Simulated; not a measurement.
# O2S2La2Cu2, PBE +U: a self-consistent calculation at fixed positions

Program: an electronic-structure code (development build), plane waves with its own PAW datasets. The cell is strained, with displaced atoms. It was generated, and needn't be a real material.

## Input

Lengths are in Å, energies in eV and positions fractional. Keys for the starting density, mixing and convergence are left out.

```yaml
crystal:
  lattice:
    - [4.013392, -0.0429, -0.068437]
    - [-0.0429, 4.088287, -0.00144]
    - [-0.145863, -0.003069, 8.831131]
  atoms:
    - { symbol: O, position: [0.272256, 0.753818, 0.968604] }
    - { symbol: O, position: [0.762951, 0.224391, 0.026251] }
    - { symbol: S, position: [0.159804, 0.317352, 0.658545] }
    - { symbol: S, position: [0.762939, 0.789094, 0.35423] }
    - { symbol: La, position: [0.260253, 0.397845, 0.143111] }
    - { symbol: La, position: [0.726154, 0.724883, 0.850846] }
    - { symbol: Cu, position: [0.187867, 0.723239, 0.486485] }
    - { symbol: Cu, position: [0.701176, 0.204016, 0.461374] }
kpoints:
  mp_grid: { grid: [5, 5, 2], shift: [0.0, 0.0, 0.0] }
magnetization:
  spin_polarized: false
scf:
  occupations: { method: fermi_dirac }
hamiltonian:
  pseudopotentials: { kind: paw }
  xc: pbe
  hubbard:
    projectors: atomic
    sites: [{ species: Cu, l: d, u_eff: 3.04 }]
    double_counting: amf
basis:
  ecutwfc: 420
```

## Result

- Free energy: -28698.6758 eV per cell, -3587.3345 eV per atom (its zero depends on the PAW datasets)
- Energy extrapolated to zero smearing: -28698.6758 eV per cell
- Valence electrons: 84
- k-points at the start of the run: 26
- Spin: not polarised

Electrons near each atom are the smooth valence density's integral over a sphere (radii in Å: O 0.95, S 1.32, La 1.40, Cu 1.40). The spheres may overlap, only waves up to 11 Å⁻¹ are summed, and the values aren't ionic charges.

| Atom | Electrons |
|---|---|
| O 1 | 5.79 |
| O 2 | 5.65 |
| S 3 | 5.36 |
| S 4 | 5.86 |
| La 5 | 8.39 |
| La 6 | 8.31 |
| Cu 7 | 18.81 |
| Cu 8 | 18.78 |

Eigenvalues of the Hubbard occupation matrices (for one spin):

- Cu 7 3d: 0.97 0.98 0.99 0.99 0.99
- Cu 8 3d: 0.96 0.98 0.99 0.99 0.99

Long-wave Fourier components of the smooth valence density, as the integral over the cell of the density times exp(-iG·r), in electrons:

| h k l | d, Å | Re | Im |
|---|---|---|---|
| 0 0 1 | 8.827 | -19.2 | -5.28 |
| 0 0 2 | 4.414 | 34.9 | 11.0 |
| 0 1 0 | 4.088 | -3.68 | 3.02 |
| 1 0 0 | 4.011 | 2.11 | 1.01 |
| 0 1 -1 | 3.711 | 1.76 | 0.18 |
| 0 1 1 | 3.708 | -9.39 | -0.17 |
| 1 0 -1 | 3.699 | -4.59 | -2.14 |
| 1 0 1 | 3.606 | -2.43 | 0.80 |
| 1 0 -2 | 3.019 | 14.4 | 1.98 |
| 0 1 -2 | 3.001 | 13.4 | -4.08 |
| 0 1 2 | 2.997 | -6.68 | 6.94 |
| 0 0 3 | 2.942 | -19.3 | -13.9 |
| 1 0 2 | 2.920 | -11.8 | -3.73 |
| 1 -1 0 | 2.894 | -27.0 | 3.60 |

This state isn't known to be the ground state.
